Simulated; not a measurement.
# PbTiO3, a composed functional: a self-consistent calculation at fixed positions

Program: an electronic-structure code (development build), plane waves with its own PAW datasets. The cell is strained, with displaced atoms. It was generated, and needn't be a real material.

## Input

Lengths are in Å, energies in eV and positions fractional. Keys for the starting density, mixing and convergence are left out.

```yaml
crystal:
  lattice:
    - [3.891333, -0.008532, -0.025858]
    - [-0.008532, 3.98129, 0.003366]
    - [-0.026742, 0.003481, 4.132236]
  atoms:
    - { symbol: Pb, position: [0.977414, 0.988379, 0.986377], spin: 0.0 }
    - { symbol: Ti, position: [0.516474, 0.474596, 0.518427], spin: 1.0 }
    - { symbol: O, position: [0.489366, 0.505649, 0.084795], spin: 0.0 }
    - { symbol: O, position: [0.524993, 0.998493, 0.553396], spin: 0.0 }
    - { symbol: O, position: [0.003388, 0.484199, 0.573555], spin: 0.0 }
kpoints:
  mp_grid: { grid: [3, 3, 3], shift: [0, 0, 0] }
magnetization:
  spin_polarized: true
scf:
  occupations: { method: fermi_dirac }
hamiltonian:
  pseudopotentials: { kind: paw }
  xc:
    exchange: pbe
    correlation: pbe
    exx: { coeff: 0.124, omega: 0.307 }
basis:
  ecutwfc: 420
```

## Result

The hybrid ran on the mesh above. Its free energy and density were then corrected to a 5×5×4 mesh, by adding the change that a PBE run showed between the two meshes.

- Free energy: -16113.4091 eV per cell, -3222.6818 eV per atom (its zero depends on the PAW datasets)
- Valence electrons: 44
- k-points at the start of the run: 14
- Spin: collinear, with every site's spin moment under 0.01 μB

Electrons near each atom are the smooth valence density's integral over a sphere (radii in Å: Pb 1.40, Ti 1.40, O 0.95). The spheres may overlap, only waves up to 11 Å⁻¹ are summed, and the values aren't ionic charges.

| Atom | Electrons |
|---|---|
| Pb 1 | 11.78 |
| Ti 2 | 11.99 |
| O 3 | 5.70 |
| O 4 | 5.71 |
| O 5 | 5.73 |

Long-wave Fourier components of the smooth valence density, as the integral over the cell of the density times exp(-iG·r), in electrons:

| h k l | d, Å | Re | Im |
|---|---|---|---|
| 0 0 1 | 4.132 | -4.24 | 3.17 |
| 0 1 0 | 3.981 | -4.23 | -0.98 |
| 1 0 0 | 3.891 | -4.30 | 2.53 |
| 0 1 1 | 2.869 | 10.2 | 3.66 |
| 0 1 -1 | 2.865 | 9.44 | 0.55 |
| 1 0 -1 | 2.852 | 10.7 | -3.11 |
| 1 0 1 | 2.814 | 9.52 | 1.99 |
| 1 -1 0 | 2.789 | 9.11 | 0.36 |
| 1 1 0 | 2.777 | 9.15 | 2.26 |
| 1 -1 -1 | 2.323 | 9.85 | 4.82 |
| 1 1 -1 | 2.313 | 9.60 | 4.27 |
| 1 -1 1 | 2.300 | 9.60 | -2.37 |
| 1 1 1 | 2.296 | 9.24 | -2.90 |
| 0 0 2 | 2.066 | 15.2 | -7.70 |

This state isn't known to be the ground state. A hybrid can settle in a wrong state on a partly filled d or f shell, so these values are doubtful.
